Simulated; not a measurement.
# V2Si2O6, r2SCAN: a self-consistent calculation at fixed positions

Program: an electronic-structure code (development build), plane waves with its own PAW datasets. The cell is a known structure type with other elements put in, at an estimated volume. It was generated, and needn't be a real material.

## Input

Lengths are in Å, energies in eV and positions fractional. Keys for the starting density, mixing and convergence are left out.

```yaml
crystal:
  lattice:
    - [2.4872527, 4.308046, 0.0]
    - [-2.4872527, 4.308046, 0.0]
    - [-2.4872527, 1.436012, 5.31011003]
  atoms:
    - { symbol: V, position: [0.0, 0.0, 0.0] }
    - { symbol: V, position: [0.5, 0.0, 0.5] }
    - { symbol: Si, position: [0.25, 0.5, 0.75] }
    - { symbol: Si, position: [0.75, 0.5, 0.25] }
    - { symbol: O, position: [0.5297, 0.2203, 0.75] }
    - { symbol: O, position: [0.25, 0.7797, 0.75] }
    - { symbol: O, position: [0.9703, 0.5, 0.75] }
    - { symbol: O, position: [0.4703, 0.7797, 0.25] }
    - { symbol: O, position: [0.75, 0.2203, 0.25] }
    - { symbol: O, position: [0.0297, 0.5, 0.25] }
kpoints:
  mp_grid: { grid: [4, 5, 4], shift: [0.0, 0.5, 0.5] }
magnetization:
  spin_polarized: false
scf:
  occupations: { method: gaussian, width: 0.0334 }
  lower_state_search: "off"
hamiltonian:
  pseudopotentials: { kind: paw }
  xc: r2scan
basis:
  ecutwfc: 500
```

## Result

- Free energy: -10519.5861 eV per cell, -1051.9586 eV per atom (its zero depends on the PAW datasets)
- Energy extrapolated to zero smearing: -10519.5775 eV per cell
- Valence electrons: 70
- k-points at the start of the run: 40
- Spin: not polarised

Electrons near each atom are the smooth valence density's integral over a sphere (radii in Å: V 1.40, Si 1.40, O 0.95). The spheres may overlap, only waves up to 11 Å⁻¹ are summed, and the values aren't ionic charges.

| Atom | Electrons |
|---|---|
| V 1 | 11.85 |
| V 2 | 11.85 |
| Si 3 | 10.03 |
| Si 4 | 10.03 |
| O 5 | 6.04 |
| O 6 | 6.04 |
| O 7 | 6.04 |
| O 8 | 6.04 |
| O 9 | 6.04 |
| O 10 | 6.04 |

Long-wave Fourier components of the smooth valence density, as its integral over the cell times exp(-iG·r), in electrons:

| h k l | d, Å | Re | Im |
|---|---|---|---|
| 1 1 1 | 3.789 | 9.49 | 0.00 |
| 1 0 -1 | 3.789 | 9.49 | 0.00 |
| 0 1 0 | 3.789 | 9.49 | 0.00 |
| 1 1 -1 | 2.924 | 24.0 | 0.00 |
| 0 1 2 | 2.924 | 23.9 | 0.00 |
| 1 0 1 | 2.924 | 24.0 | 0.00 |
| 0 0 2 | 2.655 | -11.6 | 0.00 |
| 1 2 1 | 2.487 | 4.89 | 0.00 |
| 2 1 0 | 2.487 | 4.89 | 0.00 |
| 1 -1 -1 | 2.487 | 4.89 | 0.00 |
| 2 1 1 | 2.252 | 16.7 | 0.00 |
| 1 2 0 | 2.252 | 16.7 | 0.00 |
| 1 2 2 | 2.252 | -16.7 | 0.00 |
| 2 1 -1 | 2.252 | -16.7 | 0.00 |

This state isn't known to be the ground state.
